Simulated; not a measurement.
# CaSnB2O6, PBEsol: a self-consistent calculation at fixed positions

Program: an electronic-structure code (development build), plane waves with its own PAW datasets. The cell is strained, with displaced atoms. It was generated, and needn't be a real material.

## Input

Lengths are in Å, energies in eV and positions fractional. Keys for the starting density, mixing and convergence are left out.

```yaml
crystal:
  lattice:
    - [2.399388, 4.217417, -0.029915]
    - [-2.521581, 4.287965, -0.021933]
    - [-2.489657, 1.419807, 5.433078]
  atoms:
    - { symbol: Ca, position: [0.998863, 0.003888, 0.006216] }
    - { symbol: Sn, position: [0.505603, 0.997229, 0.494594] }
    - { symbol: B, position: [0.237309, 0.507795, 0.728439] }
    - { symbol: B, position: [0.766381, 0.477583, 0.280914] }
    - { symbol: O, position: [0.514616, 0.202677, 0.725028] }
    - { symbol: O, position: [0.261629, 0.775231, 0.722345] }
    - { symbol: O, position: [0.945791, 0.548371, 0.727065] }
    - { symbol: O, position: [0.489615, 0.786341, 0.265907] }
    - { symbol: O, position: [0.712767, 0.236843, 0.268701] }
    - { symbol: O, position: [0.058546, 0.443379, 0.281508] }
kpoints:
  mp_grid: { grid: [5, 5, 4], shift: [0.0, 0.0, 0.5] }
magnetization:
  spin_polarized: false
scf:
  occupations: { method: fermi_dirac }
  lower_state_search: "off"
hamiltonian:
  pseudopotentials: { kind: paw }
  xc: pbesol
basis:
  ecutwfc: 420
```

## Result

- Free energy: -11422.9862 eV per cell, -1142.2986 eV per atom (its zero depends on the PAW datasets)
- Energy extrapolated to zero smearing: -11422.9862 eV per cell
- Valence electrons: 66
- k-points at the start of the run: 50
- Spin: not polarised

Electrons near each atom are the smooth valence density's integral over a sphere (radii in Å: Ca 1.40, Sn 1.40, B 1.15, O 0.95). The spheres may overlap, only waves up to 11 Å⁻¹ are summed, and the values aren't ionic charges.

| Atom | Electrons |
|---|---|
| Ca 1 | 8.47 |
| Sn 2 | 12.62 |
| B 3 | 5.26 |
| B 4 | 5.33 |
| O 5 | 5.81 |
| O 6 | 5.84 |
| O 7 | 5.93 |
| O 8 | 5.85 |
| O 9 | 5.89 |
| O 10 | 5.91 |

Long-wave Fourier components of the smooth valence density, as the integral over the cell of the density times exp(-iG·r), in electrons:

| h k l | d, Å | Re | Im |
|---|---|---|---|
| 0 0 1 | 5.437 | -9.00 | -0.67 |
| 0 1 1 | 4.166 | -5.17 | -0.22 |
| 1 1 0 | 4.126 | -5.19 | 0.32 |
| 1 0 0 | 4.064 | -4.81 | 0.26 |
| 0 1 0 | 3.817 | 7.27 | -0.33 |
| 1 0 -1 | 3.752 | 7.14 | -0.95 |
| 1 1 1 | 3.751 | 6.56 | -0.65 |
| 1 1 -1 | 2.961 | 22.3 | -0.21 |
| 0 1 2 | 2.958 | 21.6 | -0.53 |
| 1 0 1 | 2.915 | 20.2 | 0.90 |
| 0 0 2 | 2.719 | -13.6 | -0.28 |
| 0 1 -1 | 2.606 | 2.04 | -0.12 |
| 1 0 -2 | 2.589 | 1.29 | 0.38 |
| 1 1 2 | 2.573 | 1.37 | -1.67 |

This state isn't known to be the ground state.
